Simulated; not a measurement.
# Sc2Ge2Au2, PBE +U: a self-consistent calculation at fixed positions

Program: an electronic-structure code (development build), plane waves with its own PAW datasets. The cell matches entry 1510169 of the Crystallography Open Database, at 0.984 times its volume per atom.

## Input

Lengths are in Å, energies in eV and positions fractional. Keys for the starting density, mixing and convergence are left out.

```yaml
crystal:
  lattice:
    - [2.142295, 3.710563, 0.0]
    - [-2.142295, 3.710563, 0.0]
    - [0.0, 0.0, 6.808284]
  atoms:
    - { symbol: Sc, position: [0.0, 0.0, 0.0012] }
    - { symbol: Sc, position: [0.0, 0.0, 0.5012] }
    - { symbol: Ge, position: [0.3333, 0.3334, 0.298] }
    - { symbol: Ge, position: [0.6666, 0.6667, 0.798] }
    - { symbol: Au, position: [0.3333, 0.3334, 0.7] }
    - { symbol: Au, position: [0.6666, 0.6667, 0.2] }
kpoints:
  mp_grid: { grid: [5, 5, 3], shift: [0.0, 0.0, 0.5] }
magnetization:
  spin_polarized: false
scf:
  occupations: { method: fermi_dirac }
  lower_state_search: "off"
hamiltonian:
  pseudopotentials: { kind: paw }
  xc: pbe
  hubbard:
    projectors: all-electron-ortho-atomic
    sites: [{ species: Au, l: d, u_eff: 5.95 }]
basis:
  ecutwfc: 420
```

## Result

- Free energy: -39162.3531 eV per cell, -6527.0589 eV per atom (its zero depends on the PAW datasets)
- Energy extrapolated to zero smearing: -39162.3341 eV per cell
- Valence electrons: 88
- k-points at the start of the run: 24
- Spin: not polarised

Electrons near each atom are the smooth valence density's integral over a sphere (radii in Å: Sc 1.40, Ge 1.40, Au 1.40). The spheres may overlap, only waves up to 11 Å⁻¹ are summed, and the values aren't ionic charges.

| Atom | Electrons |
|---|---|
| Sc 1 | 9.55 |
| Sc 2 | 9.55 |
| Ge 3 | 13.19 |
| Ge 4 | 13.19 |
| Au 5 | 18.23 |
| Au 6 | 18.23 |

Eigenvalues of the Hubbard occupation matrices (for one spin):

- Au 5 5d: 0.96 0.96 0.97 0.98 0.98
- Au 6 5d: 0.96 0.96 0.97 0.98 0.98

Long-wave Fourier components of the smooth valence density, as its integral over the cell times exp(-iG·r), in electrons:

| h k l | d, Å | Re | Im |
|---|---|---|---|
| 0 1 0 | 3.711 | -9.78 | 0.01 |
| 1 0 0 | 3.711 | -9.78 | -0.01 |
| 1 1 0 | 3.711 | -9.77 | 0.00 |
| 0 0 2 | 3.404 | -24.2 | -3.71 |
| 0 1 1 | 3.258 | 4.00 | 12.0 |
| 0 1 -1 | 3.258 | -3.99 | 12.0 |
| 1 0 1 | 3.258 | 3.99 | 12.0 |
| 1 0 -1 | 3.258 | -4.00 | 12.0 |
| 1 1 1 | 3.258 | -3.99 | -12.0 |
| 1 1 -1 | 3.258 | 3.99 | -12.0 |
| 0 1 2 | 2.508 | 25.6 | 0.64 |
| 0 1 -2 | 2.508 | 25.6 | -0.65 |
| 1 0 2 | 2.508 | 25.6 | 0.65 |
| 1 0 -2 | 2.508 | 25.6 | -0.64 |

This state isn't known to be the ground state.
